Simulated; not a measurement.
# KMgF3, r2SCAN: a self-consistent calculation at fixed positions

Program: an electronic-structure code (development build), plane waves with its own PAW datasets. The cell is strained, with displaced atoms. It was generated, and needn't be a real material.

## Input

Lengths are in Å, energies in eV and positions fractional. Keys for the starting density, mixing and convergence are left out.

```yaml
crystal:
  lattice:
    - [4.061984, -0.007824, 0.086569]
    - [-0.007824, 4.115105, 0.011844]
    - [0.086569, 0.011844, 4.029861]
  atoms:
    - { symbol: K, position: [0.511454, 0.54261, 0.468602] }
    - { symbol: Mg, position: [0.992562, 0.013545, 0.938406] }
    - { symbol: F, position: [0.554962, 0.005435, 0.008892] }
    - { symbol: F, position: [0.045098, 0.512721, 0.953207] }
    - { symbol: F, position: [0.01377, 0.017745, 0.418186] }
kpoints:
  mp_grid: { grid: [5, 5, 5], shift: [0.0, 0.5, 0.0] }
magnetization:
  spin_polarized: false
scf:
  occupations: { method: fermi_dirac, width: 0.0533 }
  lower_state_search: "off"
hamiltonian:
  pseudopotentials: { kind: paw }
  xc: r2scan
basis:
  ecutwfc: 500
```

## Result

- Free energy: -5906.7837 eV per cell, -1181.3567 eV per atom (its zero depends on the PAW datasets)
- Energy extrapolated to zero smearing: -5906.7837 eV per cell
- Valence electrons: 40
- k-points at the start of the run: 63
- Spin: not polarised

Electrons near each atom are the smooth valence density's integral over a sphere (radii in Å: K 1.40, Mg 1.40, F 0.96). The spheres may overlap, only waves up to 11 Å⁻¹ are summed, and the values aren't ionic charges.

| Atom | Electrons |
|---|---|
| K 1 | 7.84 |
| Mg 2 | 9.90 |
| F 3 | 6.79 |
| F 4 | 6.76 |
| F 5 | 6.77 |

Long-wave Fourier components of the smooth valence density, as its integral over the cell times exp(-iG·r), in electrons:

| h k l | d, Å | Re | Im |
|---|---|---|---|
| 0 1 0 | 4.115 | 8.02 | 0.60 |
| 1 0 0 | 4.059 | 7.95 | 0.68 |
| 0 0 1 | 4.027 | 7.92 | 0.09 |
| 1 0 1 | 2.922 | 6.65 | 3.50 |
| 1 -1 0 | 2.896 | 6.61 | 4.83 |
| 0 1 1 | 2.887 | 6.60 | -2.08 |
| 1 1 0 | 2.884 | 6.73 | 1.04 |
| 0 1 -1 | 2.870 | 6.50 | -0.02 |
| 1 0 -1 | 2.800 | 5.98 | -1.87 |
| 1 1 1 | 2.384 | -11.5 | 3.62 |
| 1 -1 1 | 2.381 | -11.4 | 0.53 |
| 1 -1 -1 | 2.322 | -10.4 | 4.05 |
| 1 1 -1 | 2.307 | -9.05 | 6.69 |
| 0 2 0 | 2.058 | 20.8 | -4.43 |

This state isn't known to be the ground state.
